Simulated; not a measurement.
# Ba2SnMoB6, a composed functional: a self-consistent calculation at fixed positions

Program: an electronic-structure code (development build), plane waves with its own PAW datasets. The cell is a known structure type with other elements put in, at an estimated volume. It was generated, and needn't be a real material.

## Input

Lengths are in Å, energies in eV and positions fractional. Keys for the starting density, mixing and convergence are left out.

```yaml
crystal:
  lattice:
    - [0.0, 4.096923, 4.096923]
    - [4.096923, 0.0, 4.096923]
    - [4.096923, 4.096923, 0.0]
  atoms:
    - { symbol: Ba, position: [0.25, 0.25, 0.25] }
    - { symbol: Ba, position: [0.75, 0.75, 0.75] }
    - { symbol: Sn, position: [0.0, 0.0, 0.0] }
    - { symbol: Mo, position: [0.5, 0.5, 0.5] }
    - { symbol: B, position: [0.72814, 0.27186, 0.27186] }
    - { symbol: B, position: [0.27186, 0.72814, 0.27186] }
    - { symbol: B, position: [0.27186, 0.72814, 0.72814] }
    - { symbol: B, position: [0.72814, 0.27186, 0.72814] }
    - { symbol: B, position: [0.27186, 0.27186, 0.72814] }
    - { symbol: B, position: [0.72814, 0.72814, 0.27186] }
kpoints:
  mp_grid: { grid: [2, 2, 2], shift: [0, 0, 0] }
magnetization:
  spin_polarized: false
scf:
  occupations: { method: fermi_dirac }
hamiltonian:
  pseudopotentials: { kind: paw }
  xc:
    exchange: pbe
    correlation: pbe
    exx: { coeff: 0.221, omega: 0.101 }
basis:
  ecutwfc: 420
```

## Result

The hybrid ran on the mesh above. Its free energy and density were then corrected to a 4×4×4 mesh, by adding the change that a PBE run showed between the two meshes.

- Free energy: -23814.1149 eV per cell, -2381.4115 eV per atom (its zero depends on the PAW datasets)
- Valence electrons: 66
- k-points at the start of the run: 3
- Spin: not polarised

Electrons near each atom are the smooth valence density's integral over a sphere (radii in Å: Ba 1.40, Sn 1.40, Mo 1.40, B 1.15). The spheres may overlap, only waves up to 11 Å⁻¹ are summed, and the values aren't ionic charges.

| Atom | Electrons |
|---|---|
| Ba 1 | 7.60 |
| Ba 2 | 7.60 |
| Sn 3 | 12.93 |
| Mo 4 | 14.75 |
| B 5 | 2.98 |
| B 6 | 2.98 |
| B 7 | 2.98 |
| B 8 | 2.98 |
| B 9 | 2.98 |
| B 10 | 2.98 |

Long-wave Fourier components of the smooth valence density, as its integral over the cell times exp(-iG·r), in electrons:

| h k l | d, Å | Re | Im |
|---|---|---|---|
| 0 0 1 | 4.731 | -1.83 | 0.00 |
| 0 1 0 | 4.731 | -1.83 | 0.00 |
| 1 0 0 | 4.731 | -1.83 | 0.00 |
| 1 1 1 | 4.731 | -1.83 | 0.00 |
| 0 1 1 | 4.097 | 13.4 | 0.00 |
| 1 0 1 | 4.097 | 13.4 | 0.00 |
| 1 1 0 | 4.097 | 13.4 | 0.00 |
| 0 1 -1 | 2.897 | 19.5 | 0.00 |
| 1 0 -1 | 2.897 | 19.5 | 0.00 |
| 1 1 2 | 2.897 | 19.5 | 0.00 |
| 1 -1 0 | 2.897 | 19.5 | 0.00 |
| 1 2 1 | 2.897 | 19.5 | 0.00 |
| 2 1 1 | 2.897 | 19.5 | 0.00 |
| 0 1 2 | 2.470 | 0.89 | 0.00 |

This state isn't known to be the ground state.
